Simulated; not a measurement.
# NiF6Pt, PBE +U: a self-consistent calculation at fixed positions

Program: an electronic-structure code (development build), plane waves with its own PAW datasets. The cell is a slab in vacuum. It was generated, and needn't be a real material.

## Input

Lengths are in Å, energies in eV and positions fractional. Keys for the starting density, mixing and convergence are left out.

```yaml
crystal:
  lattice:
    - [5.325383, 0.0, 0.0]
    - [-0.127592, 5.211551, 0.0]
    - [0.0, 0.0, 15.279559]
  atoms:
    - { symbol: Ni, position: [0.630294, 0.342064, 0.070488] }
    - { symbol: F, position: [0.849602, 0.002268, 0.043572] }
    - { symbol: F, position: [0.11361, 0.965171, 0.195838] }
    - { symbol: F, position: [0.955385, 0.538409, 0.106439] }
    - { symbol: F, position: [0.44474, 0.630776, 0.101029] }
    - { symbol: F, position: [0.626946, 0.197103, 0.199686] }
    - { symbol: F, position: [0.333603, 0.129401, 0.040688] }
    - { symbol: Pt, position: [0.139565, 0.832288, 0.068911] }
kpoints:
  mp_grid: { grid: [4, 4, 1], shift: [0.5, 0.0, 0.0] }
magnetization:
  spin_polarized: true
scf:
  occupations: { method: fermi_dirac }
hamiltonian:
  pseudopotentials: { kind: paw }
  xc: pbe
  hubbard:
    projectors: all-electron-ortho-atomic
    sites: [{ species: Ni, l: d, u_eff: 5.83 }]
basis:
  ecutwfc: 420
```

## Result

- Free energy: -23203.1123 eV per cell, -2900.3890 eV per atom (its zero depends on the PAW datasets)
- Energy extrapolated to zero smearing: -23203.0282 eV per cell
- Valence electrons: 78
- k-points at the start of the run: 8
- Spin: collinear
- Total spin moment of the cell: about 1.9 μB

Electrons near each atom are the smooth valence density's integral over a sphere (radii in Å: Ni 1.38, F 0.96, Pt 1.40). The spheres may overlap, only waves up to 11 Å⁻¹ are summed, and the values aren't ionic charges. The spin moments are the program's own, from other spheres that don't overlap.

| Atom | Electrons | Spin moment, μB |
|---|---|---|
| Ni 1 | 17.27 | 1.66 |
| F 2 | 6.77 | 0.01 |
| F 3 | 6.50 | -0.13 |
| F 4 | 6.74 | 0.02 |
| F 5 | 6.72 | 0.02 |
| F 6 | 6.48 | 0.43 |
| F 7 | 6.77 | 0.02 |
| Pt 8 | 17.49 | -0.12 |

Eigenvalues of the Hubbard occupation matrices (spin up; spin down):

- Ni 1 3d: 0.99 0.99 1.00 1.00 1.00; 0.10 0.12 1.00 1.00 1.00

Long-wave Fourier components of the smooth valence density, as its integral over the cell times exp(-iG·r), in electrons:

| h k l | d, Å | Re | Im |
|---|---|---|---|
| 0 0 1 | 15.280 | 60.6 | -40.4 |
| 0 0 2 | 7.640 | 25.5 | -53.6 |
| 1 0 0 | 5.324 | -0.45 | -0.07 |
| 0 1 0 | 5.212 | 7.33 | -3.81 |
| 0 0 3 | 5.093 | 1.12 | -43.3 |
| 1 0 1 | 5.027 | -0.08 | -0.41 |
| 1 0 -1 | 5.027 | -1.15 | -0.49 |
| 0 1 1 | 4.933 | 1.23 | -5.13 |
| 0 1 -1 | 4.933 | 5.90 | 1.97 |
| 1 0 2 | 4.368 | -0.61 | -0.42 |
| 1 0 -2 | 4.368 | -1.36 | -1.37 |
| 0 1 2 | 4.305 | -0.76 | 1.93 |
| 0 1 -2 | 4.305 | -0.80 | 0.02 |
| 0 0 4 | 3.820 | -6.24 | -31.9 |

This state isn't known to be the ground state.
